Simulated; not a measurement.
# ReZnSr2O6, r2SCAN +U: a self-consistent calculation at fixed positions

Program: an electronic-structure code (development build), plane waves with its own PAW datasets. The cell is a known structure type with other elements put in, at an estimated volume. It was generated, and needn't be a real material.

## Input

Lengths are in Å, energies in eV and positions fractional. Keys for the starting density, mixing and convergence are left out.

```yaml
crystal:
  lattice:
    - [0.0, 4.0306092, 4.0306092]
    - [4.0306092, 0.0, 4.0306092]
    - [4.0306092, 4.0306092, 0.0]
  symmetry: { detect: false, time_reversal: true }
  atoms:
    - { symbol: Re, position: [0.0, 0.0, 0.0], spin: 1.0 }
    - { symbol: Zn, position: [0.5, 0.5, 0.5] }
    - { symbol: Sr, position: [0.25, 0.25, 0.25] }
    - { symbol: Sr, position: [0.75, 0.75, 0.75] }
    - { symbol: O, position: [0.76298754, 0.23701246, 0.23701246] }
    - { symbol: O, position: [0.23701246, 0.76298754, 0.76298754] }
    - { symbol: O, position: [0.23701246, 0.76298754, 0.23701246] }
    - { symbol: O, position: [0.76298754, 0.23701246, 0.76298754] }
    - { symbol: O, position: [0.23701246, 0.23701246, 0.76298754] }
    - { symbol: O, position: [0.76298754, 0.76298754, 0.23701246] }
kpoints:
  mp_grid: { grid: [4, 4, 4], shift: [0.0, 0.0, 0.0] }
magnetization:
  spin_polarized: true
scf:
  occupations: { method: fermi_dirac }
hamiltonian:
  pseudopotentials: { kind: paw }
  xc: r2scan
  hubbard:
    projectors: all-electron-ortho-atomic
    sites: [{ species: Re, l: d, u_eff: 1.27 }]
basis:
  ecutwfc: 500
```

## Result

- Free energy: -24734.9458 eV per cell, -2473.4946 eV per atom (its zero depends on the PAW datasets)
- Energy extrapolated to zero smearing: -24734.9170 eV per cell
- Valence electrons: 83
- k-points at the start of the run: 36
- Spin: collinear
- Total spin moment of the cell: about 1.0 μB

Electrons near each atom are the smooth valence density's integral over a sphere (radii in Å: Re 1.40, Zn 1.40, Sr 1.40, O 0.95). The spheres may overlap, only waves up to 11 Å⁻¹ are summed, and the values aren't ionic charges. The spin moments are the program's own, from other spheres that don't overlap.

| Atom | Electrons | Spin moment, μB |
|---|---|---|
| Re 1 | 14.72 | 0.47 |
| Zn 2 | 11.39 | 0.00 |
| Sr 3 | 7.94 | 0.01 |
| Sr 4 | 7.94 | 0.01 |
| O 5 | 5.77 | 0.02 |
| O 6 | 5.77 | 0.02 |
| O 7 | 5.77 | 0.02 |
| O 8 | 5.77 | 0.02 |
| O 9 | 5.77 | 0.02 |
| O 10 | 5.77 | 0.02 |

Eigenvalues of the Hubbard occupation matrices (spin up; spin down):

- Re 1 5d: 0.43 0.43 0.49 0.50 0.88; 0.35 0.38 0.38 0.42 0.42

Long-wave Fourier components of the smooth valence density, as its integral over the cell times exp(-iG·r), in electrons:

| h k l | d, Å | Re | Im |
|---|---|---|---|
| 0 0 1 | 4.654 | 3.70 | 0.00 |
| 0 1 0 | 4.654 | 3.72 | 0.00 |
| 1 0 0 | 4.654 | 3.72 | 0.00 |
| 1 1 1 | 4.654 | 3.72 | 0.00 |
| 0 1 1 | 4.031 | 18.0 | 0.00 |
| 1 0 1 | 4.031 | 18.0 | 0.00 |
| 1 1 0 | 4.031 | 18.0 | 0.00 |
| 1 2 1 | 2.850 | 15.9 | 0.00 |
| 2 1 1 | 2.850 | 15.9 | 0.00 |
| 0 1 -1 | 2.850 | 15.8 | 0.00 |
| 1 0 -1 | 2.850 | 15.8 | 0.00 |
| 1 1 2 | 2.850 | 15.8 | 0.00 |
| 1 -1 0 | 2.850 | 15.9 | 0.00 |
| 0 1 2 | 2.430 | -1.91 | 0.00 |

This state isn't known to be the ground state.
